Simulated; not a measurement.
# Pd4In2Dy2, PBEsol: a self-consistent calculation at fixed positions

Program: an electronic-structure code (development build), plane waves with its own PAW datasets. The cell matches entry 1524285 of the Crystallography Open Database, at 1.018 times its volume per atom.

## Input

Lengths are in Å, energies in eV and positions fractional. Keys for the starting density, mixing and convergence are left out.

```yaml
crystal:
  lattice:
    - [3.38062382, 3.38062382, 6.76124765]
    - [6.76124765, 3.38062382, 3.38062382]
    - [3.38062382, 6.76124765, 3.38062382]
  atoms:
    - { symbol: Pd, position: [0.125, 0.125, 0.125], spin: 1.0 }
    - { symbol: Pd, position: [0.625, 0.625, 0.625], spin: 1.0 }
    - { symbol: Pd, position: [0.375, 0.375, 0.375], spin: 1.0 }
    - { symbol: Pd, position: [0.875, 0.875, 0.875], spin: 1.0 }
    - { symbol: In, position: [0.0, 0.0, 0.0], spin: 0.0 }
    - { symbol: In, position: [0.5, 0.5, 0.5], spin: 0.0 }
    - { symbol: Dy, position: [0.25, 0.25, 0.25], spin: 5.0 }
    - { symbol: Dy, position: [0.75, 0.75, 0.75], spin: 5.0 }
kpoints:
  mp_grid: { grid: [5, 5, 5], shift: [0.5, 0.5, 0.5] }
magnetization:
  spin_polarized: true
scf:
  occupations: { method: fermi_dirac }
hamiltonian:
  pseudopotentials: { kind: paw }
  xc: pbesol
basis:
  ecutwfc: 420
```

## Result

- Free energy: -59676.3910 eV per cell, -7459.5489 eV per atom (its zero depends on the PAW datasets)
- Energy extrapolated to zero smearing: -59676.1580 eV per cell
- Valence electrons: 138
- k-points at the start of the run: 19
- Spin: collinear
- Total spin moment of the cell: about 9.7 μB

Electrons near each atom are the smooth valence density's integral over a sphere (radii in Å: Pd 1.40, In 1.40, Dy 1.40). The spheres may overlap, only waves up to 11 Å⁻¹ are summed, and the values aren't ionic charges. The spin moments are the program's own, from other spheres that don't overlap.

| Atom | Electrons | Spin moment, μB |
|---|---|---|
| Pd 1 | 17.27 | 0.01 |
| Pd 2 | 17.27 | 0.01 |
| Pd 3 | 17.27 | 0.01 |
| Pd 4 | 17.27 | 0.01 |
| In 5 | 11.54 | 0.00 |
| In 6 | 11.54 | 0.00 |
| Dy 7 | 17.91 | 4.75 |
| Dy 8 | 17.91 | 4.75 |

Long-wave Fourier components of the smooth valence density, as the integral over the cell of the density times exp(-iG·r), in electrons:

| h k l | d, Å | Re | Im |
|---|---|---|---|
| 0 1 1 | 3.904 | -11.1 | 0.00 |
| 1 0 1 | 3.904 | -11.1 | 0.00 |
| 1 1 0 | 3.904 | -11.1 | 0.00 |
| 2 2 2 | 3.904 | -11.1 | 0.00 |
| 1 1 2 | 3.381 | -7.01 | 0.00 |
| 1 2 1 | 3.381 | -7.01 | 0.00 |
| 2 1 1 | 3.381 | -7.01 | 0.00 |
| 0 1 -1 | 2.390 | 70.1 | 0.00 |
| 1 0 -1 | 2.390 | 70.1 | 0.00 |
| 1 -1 0 | 2.390 | 70.1 | 0.00 |
| 2 3 3 | 2.390 | 70.1 | 0.00 |
| 3 2 3 | 2.390 | 70.1 | 0.00 |
| 3 3 2 | 2.390 | 70.1 | 0.00 |
| 0 0 2 | 2.039 | -7.84 | 0.00 |

This state isn't known to be the ground state. An open f shell has many self-consistent states, and a run often ends in a higher one.
